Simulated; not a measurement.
# Ag2Ge2Ca, PBE: a self-consistent calculation at fixed positions

Program: an electronic-structure code (development build), plane waves with its own PAW datasets. The cell is disordered. It was generated, and needn't be a real material.

## Input

Lengths are in Å, energies in eV and positions fractional. Keys for the starting density, mixing and convergence are left out.

```yaml
crystal:
  lattice:
    - [5.374091, -0.687629, -0.591012]
    - [0.051427, 5.288395, -0.123086]
    - [-0.841886, 0.005843, 4.142713]
  atoms:
    - { symbol: Ag, position: [0.573616, 0.322957, 0.802316] }
    - { symbol: Ag, position: [0.209075, 0.725885, 0.726898] }
    - { symbol: Ge, position: [0.041141, 0.222498, 0.641014] }
    - { symbol: Ge, position: [0.317091, 0.102681, 0.208226] }
    - { symbol: Ca, position: [0.793226, 0.848533, 0.098452] }
kpoints:
  mp_grid: { grid: [4, 4, 5], shift: [0.5, 0.5, 0.0] }
magnetization:
  spin_polarized: false
scf:
  occupations: { method: fermi_dirac }
  lower_state_search: "off"
hamiltonian:
  pseudopotentials: { kind: paw }
  xc: pbe
basis:
  ecutwfc: 420
```

## Result

- Free energy: -25587.5845 eV per cell, -5117.5169 eV per atom (its zero depends on the PAW datasets)
- Energy extrapolated to zero smearing: -25587.5495 eV per cell
- Valence electrons: 76
- k-points at the start of the run: 40
- Spin: not polarised

Electrons near each atom are the smooth valence density's integral over a sphere (radii in Å: Ag 1.40, Ge 1.40, Ca 1.40). The spheres may overlap, only waves up to 11 Å⁻¹ are summed, and the values aren't ionic charges.

| Atom | Electrons |
|---|---|
| Ag 1 | 18.09 |
| Ag 2 | 18.06 |
| Ge 3 | 12.88 |
| Ge 4 | 12.94 |
| Ca 5 | 8.49 |

Long-wave Fourier components of the smooth valence density, as its integral over the cell times exp(-iG·r), in electrons:

| h k l | d, Å | Re | Im |
|---|---|---|---|
| 0 1 0 | 5.246 | 6.60 | -11.4 |
| 1 0 0 | 5.152 | -1.61 | -15.2 |
| 0 0 1 | 4.021 | 4.11 | 22.7 |
| 1 -1 0 | 3.934 | -1.42 | -14.7 |
| 1 0 -1 | 3.784 | -15.1 | 5.72 |
| 1 1 0 | 3.462 | 9.96 | 3.35 |
| 0 1 -1 | 3.290 | -0.70 | 19.1 |
| 1 -1 -1 | 3.123 | 5.66 | 4.32 |
| 0 1 1 | 3.101 | 4.90 | -12.8 |
| 1 1 -1 | 3.018 | 3.76 | -20.4 |
| 1 0 1 | 2.782 | -6.39 | 9.40 |
| 0 2 0 | 2.623 | -25.1 | -1.25 |
| 1 -1 1 | 2.579 | 1.79 | -22.0 |
| 2 0 0 | 2.576 | -5.26 | -9.65 |

This state isn't known to be the ground state.
